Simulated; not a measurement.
# Ni2O5Br2Sr3, a composed functional: a self-consistent calculation at fixed positions

Program: an electronic-structure code (development build), plane waves with its own PAW datasets. The cell is a known structure type with other elements put in, at an estimated volume. It was generated, and needn't be a real material.

## Input

Lengths are in Å, energies in eV and positions fractional. Keys for the starting density, mixing and convergence are left out.

```yaml
crystal:
  lattice:
    - [0.0, 3.944315, 0.0]
    - [3.944315, 0.0, 0.0]
    - [1.972157, 1.972157, -12.477097]
  atoms:
    - { symbol: Ni, position: [0.92295, 0.92295, 0.1541] }
    - { symbol: Ni, position: [0.07705, 0.07705, 0.8459] }
    - { symbol: O, position: [0.0, 0.0, 0.0] }
    - { symbol: O, position: [0.41182, 0.91182, 0.17636] }
    - { symbol: O, position: [0.91182, 0.41182, 0.17636] }
    - { symbol: O, position: [0.58818, 0.08818, 0.82364] }
    - { symbol: O, position: [0.08818, 0.58818, 0.82364] }
    - { symbol: Br, position: [0.79525, 0.79525, 0.4095] }
    - { symbol: Br, position: [0.20475, 0.20475, 0.5905] }
    - { symbol: Sr, position: [0.5, 0.5, 0.0] }
    - { symbol: Sr, position: [0.34453, 0.34453, 0.31094] }
    - { symbol: Sr, position: [0.65547, 0.65547, 0.68906] }
kpoints:
  mp_grid: { grid: [5, 5, 2], shift: [0.5, 0.5, 0.5] }
magnetization:
  spin_polarized: false
scf:
  occupations: { method: cold, width: 0.0962 }
  lower_state_search: "off"
hamiltonian:
  pseudopotentials: { kind: paw }
  xc: { exchange: { b88: 0.71, rpbe: 0.29 }, correlation: pbe }
basis:
  ecutwfc: 420
```

## Result

- Free energy: -30799.9285 eV per cell, -2566.6607 eV per atom (its zero depends on the PAW datasets)
- Energy extrapolated to zero smearing: -30799.9421 eV per cell
- Valence electrons: 110
- k-points at the start of the run: 15
- Spin: not polarised

Electrons near each atom are the smooth valence density's integral over a sphere (radii in Å: Ni 1.38, O 0.95, Br 1.40, Sr 1.40). The spheres may overlap, only waves up to 11 Å⁻¹ are summed, and the values aren't ionic charges.

| Atom | Electrons |
|---|---|
| Ni 1 | 17.94 |
| Ni 2 | 17.94 |
| O 3 | 5.61 |
| O 4 | 5.60 |
| O 5 | 5.60 |
| O 6 | 5.60 |
| O 7 | 5.60 |
| Br 8 | 6.19 |
| Br 9 | 6.19 |
| Sr 10 | 7.94 |
| Sr 11 | 8.09 |
| Sr 12 | 8.09 |

Long-wave Fourier components of the smooth valence density, as its integral over the cell times exp(-iG·r), in electrons:

| h k l | d, Å | Re | Im |
|---|---|---|---|
| 0 0 1 | 12.477 | 27.6 | 0.00 |
| 0 0 2 | 6.239 | -18.7 | 0.00 |
| 0 0 3 | 4.159 | -25.8 | 0.00 |
| 0 1 0 | 3.896 | 21.0 | 0.00 |
| 1 0 0 | 3.896 | 21.0 | 0.00 |
| 0 1 1 | 3.896 | 21.0 | 0.00 |
| 1 0 1 | 3.896 | 21.0 | 0.00 |
| 0 1 2 | 3.564 | 8.01 | 0.00 |
| 0 1 -1 | 3.564 | 8.01 | 0.00 |
| 1 0 2 | 3.564 | 8.01 | 0.00 |
| 1 0 -1 | 3.564 | 8.01 | 0.00 |
| 0 0 4 | 3.119 | -19.6 | 0.00 |
| 0 1 3 | 3.095 | -16.1 | 0.00 |
| 0 1 -2 | 3.095 | -16.1 | 0.00 |

This state isn't known to be the ground state.
